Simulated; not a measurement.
# Ru4S8, a composed functional: a self-consistent calculation at fixed positions

Program: an electronic-structure code (development build), plane waves with its own PAW datasets. The cell matches entry 9014753 of the Crystallography Open Database, at 0.594 times its volume per atom.

## Input

Lengths are in Å, energies in eV and positions fractional. Keys for the starting density, mixing and convergence are left out.

```yaml
crystal:
  lattice:
    - [5.579099, 0.0, 0.0]
    - [0.0, 5.579099, 0.0]
    - [0.0, 0.0, 5.579099]
  atoms:
    - { symbol: Ru, position: [0.0, 0.0, 0.0] }
    - { symbol: Ru, position: [0.5, 0.0, 0.5] }
    - { symbol: Ru, position: [0.5, 0.5, 0.0] }
    - { symbol: Ru, position: [0.0, 0.5, 0.5] }
    - { symbol: S, position: [0.625, 0.625, 0.625] }
    - { symbol: S, position: [0.875, 0.375, 0.125] }
    - { symbol: S, position: [0.125, 0.875, 0.375] }
    - { symbol: S, position: [0.375, 0.125, 0.875] }
    - { symbol: S, position: [0.375, 0.375, 0.375] }
    - { symbol: S, position: [0.125, 0.625, 0.875] }
    - { symbol: S, position: [0.875, 0.125, 0.625] }
    - { symbol: S, position: [0.625, 0.875, 0.125] }
kpoints:
  mp_grid: { grid: [3, 3, 3], shift: [0.0, 0.0, 0.0] }
magnetization:
  spin_polarized: false
scf:
  occupations: { method: fermi_dirac }
  lower_state_search: "off"
hamiltonian:
  pseudopotentials: { kind: paw }
  xc:
    exchange: { pbe: { weight: 1.0, kappa: 1.298, mu: 0.1064 } }
    correlation: lda
basis:
  ecutwfc: 420
```

## Result

- Free energy: -30554.3848 eV per cell, -2546.1987 eV per atom (its zero depends on the PAW datasets)
- Energy extrapolated to zero smearing: -30554.3668 eV per cell
- Valence electrons: 112
- k-points at the start of the run: 4
- Spin: not polarised

Electrons near each atom are the smooth valence density's integral over a sphere (radii in Å: Ru 1.40, S 1.32). The spheres may overlap, only waves up to 11 Å⁻¹ are summed, and the values aren't ionic charges.

| Atom | Electrons |
|---|---|
| Ru 1 | 15.73 |
| Ru 2 | 15.73 |
| Ru 3 | 15.73 |
| Ru 4 | 15.73 |
| S 5 | 5.63 |
| S 6 | 5.63 |
| S 7 | 5.63 |
| S 8 | 5.63 |
| S 9 | 5.63 |
| S 10 | 5.63 |
| S 11 | 5.63 |
| S 12 | 5.63 |

Long-wave Fourier components of the smooth valence density, as its integral over the cell times exp(-iG·r), in electrons:

| h k l | d, Å | Re | Im |
|---|---|---|---|
| 1 1 1 | 3.221 | 33.0 | 0.00 |
| 1 1 -1 | 3.221 | 33.0 | 0.00 |
| 1 -1 1 | 3.221 | 33.0 | 0.00 |
| 1 -1 -1 | 3.221 | 33.0 | 0.00 |
| 0 0 2 | 2.789 | 36.2 | 0.00 |
| 0 2 0 | 2.789 | 36.2 | 0.00 |
| 2 0 0 | 2.789 | 36.2 | 0.00 |
| 0 2 1 | 2.495 | 9.88 | 0.00 |
| 0 2 -1 | 2.495 | -9.88 | 0.00 |
| 1 0 2 | 2.495 | 9.88 | 0.00 |
| 1 0 -2 | 2.495 | -9.88 | 0.00 |
| 2 1 0 | 2.495 | 9.88 | 0.00 |
| 2 -1 0 | 2.495 | -9.88 | 0.00 |
| 1 1 2 | 2.278 | -5.52 | 0.00 |

This state isn't known to be the ground state.
